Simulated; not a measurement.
# Cu4YZn, RPBE: a self-consistent calculation at fixed positions

Program: an electronic-structure code (development build), plane waves with its own PAW datasets. The cell is a known structure type with other elements put in, then strained and with its atoms displaced. It was generated, and needn't be a real material.

## Input

Lengths are in Å, energies in eV and positions fractional. Keys for the starting density, mixing and convergence are left out.

```yaml
crystal:
  lattice:
    - [-0.003387, 3.536662, 3.506434]
    - [3.488717, 0.006281, 3.496766]
    - [3.469187, 3.507463, 0.025812]
  atoms:
    - { symbol: Cu, position: [0.624262, 0.631675, 0.654671] }
    - { symbol: Cu, position: [0.118355, 0.671294, 0.605778] }
    - { symbol: Cu, position: [0.680687, 0.671438, 0.118846] }
    - { symbol: Cu, position: [0.618171, 0.11225, 0.579459] }
    - { symbol: "Y", position: [0.025949, 0.010445, 0.937333] }
    - { symbol: Zn, position: [0.201771, 0.310069, 0.24145] }
kpoints:
  mp_grid: { grid: [5, 5, 5], shift: [0.5, 0.0, 0.5] }
magnetization:
  spin_polarized: false
scf:
  occupations: { method: fermi_dirac }
  lower_state_search: "off"
hamiltonian:
  pseudopotentials: { kind: paw }
  xc: rpbe
basis:
  ecutwfc: 420
```

## Result

- Free energy: -33701.3170 eV per cell, -5616.8862 eV per atom (its zero depends on the PAW datasets)
- Energy extrapolated to zero smearing: -33701.2719 eV per cell
- Valence electrons: 99
- k-points at the start of the run: 63
- Spin: not polarised

Electrons near each atom are the smooth valence density's integral over a sphere (radii in Å: Cu 1.40, Y 1.40, Zn 1.40). The spheres may overlap, only waves up to 11 Å⁻¹ are summed, and the values aren't ionic charges.

| Atom | Electrons |
|---|---|
| Cu 1 | 18.91 |
| Cu 2 | 18.84 |
| Cu 3 | 18.88 |
| Cu 4 | 18.88 |
| Y 5 | 9.17 |
| Zn 6 | 11.29 |

Long-wave Fourier components of the smooth valence density, as its integral over the cell times exp(-iG·r), in electrons:

| h k l | d, Å | Re | Im |
|---|---|---|---|
| 1 0 0 | 4.053 | -8.58 | 15.8 |
| 1 1 1 | 4.048 | -13.9 | -8.47 |
| 0 1 0 | 4.038 | -10.6 | 20.6 |
| 0 0 1 | 4.008 | -17.3 | 13.2 |
| 1 0 1 | 3.519 | 1.96 | -1.63 |
| 1 1 0 | 3.489 | -11.1 | 1.81 |
| 0 1 1 | 3.481 | -10.6 | 4.03 |
| 2 1 1 | 2.490 | 4.78 | 1.11 |
| 1 -1 0 | 2.483 | 10.6 | 0.35 |
| 1 2 1 | 2.470 | 6.83 | -20.8 |
| 1 1 2 | 2.466 | 11.0 | 22.9 |
| 0 1 -1 | 2.465 | 10.1 | -1.33 |
| 1 0 -1 | 2.458 | 11.0 | 5.06 |
| 2 0 1 | 2.127 | 8.37 | 31.6 |

This state isn't known to be the ground state.
